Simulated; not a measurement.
# Lu7Te2Au2, r2SCAN: a self-consistent calculation at fixed positions

Program: an electronic-structure code (development build), plane waves with its own PAW datasets. The cell is a known structure type with other elements put in, then strained and with its atoms displaced. It was generated, and needn't be a real material.

## Input

Lengths are in Å, energies in eV and positions fractional. Keys for the starting density, mixing and convergence are left out.

```yaml
crystal:
  lattice:
    - [-1.68603, 7.720902, 4.861391]
    - [3.943314, 0.102863, 0.069464]
    - [2.088308, 7.707762, -4.674894]
  atoms:
    - { symbol: Lu, position: [0.015607, 0.004034, 0.018296] }
    - { symbol: Te, position: [0.275609, 0.792237, 0.72809] }
    - { symbol: Lu, position: [0.911154, 0.357085, 0.372172] }
    - { symbol: Lu, position: [0.603633, 0.20376, 0.091366] }
    - { symbol: Au, position: [0.717907, 0.911564, 0.841472] }
    - { symbol: Au, position: [0.155093, 0.969631, 0.291636] }
    - { symbol: Lu, position: [0.310423, 0.691118, 0.060939] }
    - { symbol: Lu, position: [0.922336, 0.608726, 0.674584] }
    - { symbol: Lu, position: [0.261368, 0.460165, 0.444533] }
    - { symbol: Lu, position: [0.607939, 0.419858, 0.692282] }
    - { symbol: Te, position: [0.681151, 0.677336, 0.348914] }
kpoints:
  mp_grid: { grid: [3, 5, 3], shift: [0.5, 0.5, 0.5] }
magnetization:
  spin_polarized: false
scf:
  occupations: { method: fermi_dirac }
  lower_state_search: "off"
hamiltonian:
  pseudopotentials: { kind: paw }
  xc: r2scan
basis:
  ecutwfc: 500
```

## Result

- Free energy: -143529.5488 eV per cell, -13048.1408 eV per atom (its zero depends on the PAW datasets)
- Energy extrapolated to zero smearing: -143529.4176 eV per cell
- Valence electrons: 245
- k-points at the start of the run: 23
- Spin: not polarised

Electrons near each atom are the smooth valence density's integral over a sphere (radii in Å: Lu 1.40, Te 1.40, Au 1.40). The spheres may overlap, only waves up to 11 Å⁻¹ are summed, and the values aren't ionic charges.

| Atom | Electrons |
|---|---|
| Lu 1 | 22.70 |
| Te 2 | 14.18 |
| Lu 3 | 23.01 |
| Lu 4 | 22.80 |
| Au 5 | 18.18 |
| Au 6 | 18.18 |
| Lu 7 | 22.92 |
| Lu 8 | 23.03 |
| Lu 9 | 22.84 |
| Lu 10 | 22.97 |
| Te 11 | 14.34 |

Long-wave Fourier components of the smooth valence density, as its integral over the cell times exp(-iG·r), in electrons:

| h k l | d, Å | Re | Im |
|---|---|---|---|
| 1 0 0 | 8.232 | 14.6 | 6.48 |
| 0 0 1 | 8.066 | 1.87 | -5.92 |
| 1 0 1 | 7.705 | -43.0 | -11.6 |
| 1 0 -1 | 4.800 | 9.69 | 10.2 |
| 2 0 1 | 4.573 | 8.83 | -14.9 |
| 1 0 2 | 4.487 | -0.17 | -4.04 |
| 2 0 0 | 4.116 | -22.9 | -16.0 |
| 0 0 2 | 4.033 | -3.61 | -4.83 |
| 0 1 1 | 3.863 | 37.6 | -3.63 |
| 2 0 2 | 3.853 | 2.01 | -15.7 |
| 1 -1 0 | 3.769 | -12.5 | -11.7 |
| 0 1 0 | 3.688 | -21.3 | 12.6 |
| 1 -1 -1 | 3.600 | -22.5 | 3.08 |
| 1 1 1 | 3.403 | 24.9 | 9.64 |

This state isn't known to be the ground state.
